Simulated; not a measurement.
# KHoS2, RPBE: a self-consistent calculation at fixed positions

Program: an electronic-structure code (development build), plane waves with its own PAW datasets. The cell is a slab in vacuum. It was generated, and needn't be a real material.

## Input

Lengths are in Å, energies in eV and positions fractional. Keys for the starting density, mixing and convergence are left out.

```yaml
crystal:
  lattice:
    - [3.869482, 0.0, 0.0]
    - [1.871747, 7.190335, 0.0]
    - [0.0, 0.0, 13.040267]
  atoms:
    - { symbol: K, position: [0.973038, 0.970761, 0.033059] }
    - { symbol: Ho, position: [0.239038, 0.443476, 0.157618] }
    - { symbol: S, position: [0.610407, 0.670307, 0.088883] }
    - { symbol: S, position: [0.80817, 0.224923, 0.216763] }
kpoints:
  mp_grid: { grid: [5, 3, 1], shift: [0.5, 0.5, 0.0] }
magnetization:
  spin_polarized: true
scf:
  occupations: { method: fermi_dirac }
hamiltonian:
  pseudopotentials: { kind: paw }
  xc: rpbe
basis:
  ecutwfc: 420
```

## Result

- Free energy: -14688.8399 eV per cell, -3672.2100 eV per atom (its zero depends on the PAW datasets)
- Energy extrapolated to zero smearing: -14688.8236 eV per cell
- Valence electrons: 42
- k-points at the start of the run: 8
- Spin: collinear
- Total spin moment of the cell: about 4.0 μB

Electrons near each atom are the smooth valence density's integral over a sphere (radii in Å: K 1.40, Ho 1.40, S 1.32). The spheres may overlap, only waves up to 11 Å⁻¹ are summed, and the values aren't ionic charges. The spin moments are the program's own, from other spheres that don't overlap.

| Atom | Electrons | Spin moment, μB |
|---|---|---|
| K 1 | 7.86 | 0.00 |
| Ho 2 | 18.85 | 3.71 |
| S 3 | 5.36 | 0.06 |
| S 4 | 5.35 | 0.07 |

Long-wave Fourier components of the smooth valence density, as the integral over the cell of the density times exp(-iG·r), in electrons:

| h k l | d, Å | Re | Im |
|---|---|---|---|
| 0 0 1 | 13.040 | 25.6 | -27.7 |
| 0 1 0 | 7.190 | -11.8 | -5.65 |
| 0 0 2 | 6.520 | -2.91 | -27.1 |
| 0 1 1 | 6.297 | -12.1 | 14.1 |
| 0 1 -1 | 6.297 | 3.43 | -12.4 |
| 0 1 2 | 4.830 | 7.60 | 23.2 |
| 0 1 -2 | 4.830 | 13.9 | -4.04 |
| 0 0 3 | 4.347 | -13.9 | -7.54 |
| 1 0 0 | 3.745 | 5.33 | -8.16 |
| 1 1 0 | 3.728 | 2.34 | 11.4 |
| 0 1 3 | 3.720 | 24.7 | 9.33 |
| 0 1 -3 | 3.720 | 13.0 | 6.81 |
| 1 0 1 | 3.599 | -3.58 | -6.24 |
| 1 0 -1 | 3.599 | 11.9 | -2.75 |

This state isn't known to be the ground state. An open f shell has many self-consistent states, and a run often ends in a higher one.
